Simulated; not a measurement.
# Lu2Ir3Rh, r2SCAN: a self-consistent calculation at fixed positions

Program: an electronic-structure code (development build), plane waves with its own PAW datasets. The cell is a crystal's, with a point defect. It was generated, and needn't be a real material.

## Input

Lengths are in Å, energies in eV and positions fractional. Keys for the starting density, mixing and convergence are left out.

```yaml
crystal:
  lattice:
    - [0.173626, 3.778986, 3.753289]
    - [3.926115, 0.031474, 3.895441]
    - [3.781376, 3.776399, 0.176213]
  atoms:
    - { symbol: Lu, position: [0.979818, 0.023274, 0.030813] }
    - { symbol: Lu, position: [0.250212, 0.220932, 0.26953] }
    - { symbol: Ir, position: [0.608288, 0.611732, 0.632195] }
    - { symbol: Ir, position: [0.139897, 0.64587, 0.602651] }
    - { symbol: Ir, position: [0.611223, 0.614021, 0.136012] }
    - { symbol: Rh, position: [0.658827, 0.122921, 0.600529] }
kpoints:
  mp_grid: { grid: [4, 4, 4], shift: [0.0, 0.0, 0.0] }
magnetization:
  spin_polarized: false
scf:
  occupations: { method: fermi_dirac }
  lower_state_search: "off"
hamiltonian:
  pseudopotentials: { kind: paw }
  xc: r2scan
basis:
  ecutwfc: 500
```

## Result

- Free energy: -71753.0538 eV per cell, -11958.8423 eV per atom (its zero depends on the PAW datasets)
- Energy extrapolated to zero smearing: -71752.9879 eV per cell
- Valence electrons: 118
- k-points at the start of the run: 36
- Spin: not polarised

Electrons near each atom are the smooth valence density's integral over a sphere (radii in Å: Lu 1.40, Ir 1.40, Rh 1.40). The spheres may overlap, only waves up to 11 Å⁻¹ are summed, and the values aren't ionic charges.

| Atom | Electrons |
|---|---|
| Lu 1 | 22.96 |
| Lu 2 | 22.95 |
| Ir 3 | 16.16 |
| Ir 4 | 16.31 |
| Ir 5 | 16.27 |
| Rh 6 | 16.55 |

Long-wave Fourier components of the smooth valence density, as its integral over the cell times exp(-iG·r), in electrons:

| h k l | d, Å | Re | Im |
|---|---|---|---|
| 1 1 1 | 4.481 | -1.87 | -1.09 |
| 0 1 0 | 4.431 | 5.77 | -5.06 |
| 1 0 0 | 4.212 | 1.15 | 0.07 |
| 0 0 1 | 4.208 | -3.94 | -8.54 |
| 1 0 1 | 3.762 | -0.70 | 0.50 |
| 0 1 1 | 3.757 | -2.61 | -7.18 |
| 1 1 0 | 3.726 | 9.55 | -3.46 |
| 1 2 1 | 2.765 | 30.1 | -4.14 |
| 1 1 2 | 2.668 | 31.2 | -6.82 |
| 2 1 1 | 2.659 | 32.4 | -2.00 |
| 1 -1 0 | 2.649 | 30.1 | 3.56 |
| 0 1 -1 | 2.636 | 29.6 | 4.44 |
| 1 0 -1 | 2.540 | 30.2 | 5.35 |
| 1 2 2 | 2.325 | 27.3 | -30.3 |

This state isn't known to be the ground state.
